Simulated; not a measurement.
# F2S2Tm2, PBE: a self-consistent calculation at fixed positions

Program: an electronic-structure code (development build), plane waves with its own PAW datasets. The cell is a known structure type with other elements put in, then strained and with its atoms displaced. It was generated, and needn't be a real material.

## Input

Lengths are in Å, energies in eV and positions fractional. Keys for the starting density, mixing and convergence are left out.

```yaml
crystal:
  lattice:
    - [3.721476, 0.001144, -0.033319]
    - [0.001144, 3.914873, 0.033492]
    - [-0.058246, 0.058549, 6.637329]
  atoms:
    - { symbol: F, position: [0.705108, 0.244067, 0.005774] }
    - { symbol: F, position: [0.232214, 0.734074, 0.009466] }
    - { symbol: S, position: [0.238122, 0.198053, 0.664207] }
    - { symbol: S, position: [0.744047, 0.779547, 0.330435] }
    - { symbol: Tm, position: [0.30895, 0.307094, 0.217713] }
    - { symbol: Tm, position: [0.756819, 0.715955, 0.794342] }
kpoints:
  mp_grid: { grid: [5, 5, 3], shift: [0.5, 0.5, 0.0] }
magnetization:
  spin_polarized: false
scf:
  occupations: { method: fermi_dirac }
  lower_state_search: "off"
hamiltonian:
  pseudopotentials: { kind: paw }
  xc: pbe
basis:
  ecutwfc: 420
```

## Result

- Free energy: -29252.7430 eV per cell, -4875.4572 eV per atom (its zero depends on the PAW datasets)
- Energy extrapolated to zero smearing: -29252.3223 eV per cell
- Valence electrons: 72
- k-points at the start of the run: 38
- Spin: not polarised

Electrons near each atom are the smooth valence density's integral over a sphere (radii in Å: F 0.96, S 1.32, Tm 1.40). The spheres may overlap, only waves up to 11 Å⁻¹ are summed, and the values aren't ionic charges.

| Atom | Electrons |
|---|---|
| F 1 | 6.79 |
| F 2 | 6.77 |
| S 3 | 5.32 |
| S 4 | 5.37 |
| Tm 5 | 21.01 |
| Tm 6 | 20.83 |

Long-wave Fourier components of the smooth valence density, as its integral over the cell times exp(-iG·r), in electrons:

| h k l | d, Å | Re | Im |
|---|---|---|---|
| 0 0 1 | 6.636 | 18.0 | -1.10 |
| 0 1 0 | 3.914 | -8.55 | 0.84 |
| 1 0 0 | 3.721 | -6.48 | 0.97 |
| 0 1 1 | 3.397 | -29.0 | 4.12 |
| 0 1 -1 | 3.346 | 22.2 | -1.40 |
| 0 0 2 | 3.318 | -21.1 | 1.05 |
| 1 0 -1 | 3.270 | 23.7 | -5.54 |
| 1 0 1 | 3.221 | -27.6 | 8.14 |
| 1 1 0 | 2.698 | -19.7 | 9.47 |
| 1 -1 0 | 2.696 | 23.0 | -5.28 |
| 0 1 2 | 2.553 | -9.22 | 0.41 |
| 1 -1 -1 | 2.519 | -8.85 | -1.98 |
| 0 1 -2 | 2.510 | 21.5 | 0.07 |
| 1 1 -1 | 2.500 | -7.13 | 7.39 |

This state isn't known to be the ground state.
